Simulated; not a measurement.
# Ru4Te8, PBE: a self-consistent calculation at fixed positions

Program: an electronic-structure code (development build), plane waves with its own PAW datasets. The cell is strained, with displaced atoms. It was generated, and needn't be a real material.

## Input

Lengths are in Å, energies in eV and positions fractional. Keys for the starting density, mixing and convergence are left out.

```yaml
crystal:
  lattice:
    - [6.492006, -0.008892, 0.004631]
    - [-0.008892, 6.474832, -0.005429]
    - [0.004631, -0.005429, 6.492436]
  atoms:
    - { symbol: Ru, position: [0.987897, 0.025894, 0.016635] }
    - { symbol: Ru, position: [0.51748, 0.976761, 0.50863] }
    - { symbol: Ru, position: [0.501671, 0.5283, 0.987186] }
    - { symbol: Ru, position: [0.969766, 0.499845, 0.475742] }
    - { symbol: Te, position: [0.405231, 0.398515, 0.387747] }
    - { symbol: Te, position: [0.138165, 0.623185, 0.874196] }
    - { symbol: Te, position: [0.908836, 0.126743, 0.615905] }
    - { symbol: Te, position: [0.61458, 0.889816, 0.146783] }
    - { symbol: Te, position: [0.607984, 0.58116, 0.604421] }
    - { symbol: Te, position: [0.893374, 0.393639, 0.117415] }
    - { symbol: Te, position: [0.110099, 0.875018, 0.371154] }
    - { symbol: Te, position: [0.370988, 0.086234, 0.881079] }
kpoints:
  mp_grid: { grid: [3, 3, 3], shift: [0.0, 0.5, 0.5] }
magnetization:
  spin_polarized: false
scf:
  occupations: { method: fermi_dirac }
  lower_state_search: "off"
hamiltonian:
  pseudopotentials: { kind: paw }
  xc: pbe
basis:
  ecutwfc: 420
```

## Result

- Free energy: -79353.1433 eV per cell, -6612.7619 eV per atom (its zero depends on the PAW datasets)
- Energy extrapolated to zero smearing: -79353.1348 eV per cell
- Valence electrons: 192
- k-points at the start of the run: 14
- Spin: not polarised

Electrons near each atom are the smooth valence density's integral over a sphere (radii in Å: Ru 1.40, Te 1.40). The spheres may overlap, only waves up to 11 Å⁻¹ are summed, and the values aren't ionic charges.

| Atom | Electrons |
|---|---|
| Ru 1 | 15.25 |
| Ru 2 | 15.17 |
| Ru 3 | 15.18 |
| Ru 4 | 15.33 |
| Te 5 | 14.43 |
| Te 6 | 14.19 |
| Te 7 | 14.22 |
| Te 8 | 14.28 |
| Te 9 | 14.58 |
| Te 10 | 14.31 |
| Te 11 | 14.22 |
| Te 12 | 14.18 |

Long-wave Fourier components of the smooth valence density, as its integral over the cell times exp(-iG·r), in electrons:

| h k l | d, Å | Re | Im |
|---|---|---|---|
| 0 0 1 | 6.492 | -2.80 | -4.19 |
| 1 0 0 | 6.492 | -0.31 | 2.23 |
| 0 1 0 | 6.475 | -2.08 | 3.48 |
| 1 0 1 | 4.594 | 7.65 | -9.16 |
| 1 -1 0 | 4.591 | -1.01 | 4.53 |
| 0 1 -1 | 4.588 | 1.20 | 0.77 |
| 1 0 -1 | 4.587 | -3.20 | -2.32 |
| 0 1 1 | 4.581 | 6.27 | -0.33 |
| 1 1 0 | 4.578 | 6.72 | -10.4 |
| 1 -1 1 | 3.752 | 7.16 | 5.01 |
| 1 -1 -1 | 3.744 | 6.03 | 4.13 |
| 1 1 -1 | 3.742 | 5.55 | -5.39 |
| 1 1 1 | 3.741 | 10.1 | 2.54 |
| 0 0 2 | 3.246 | 44.4 | 2.28 |

This state isn't known to be the ground state.
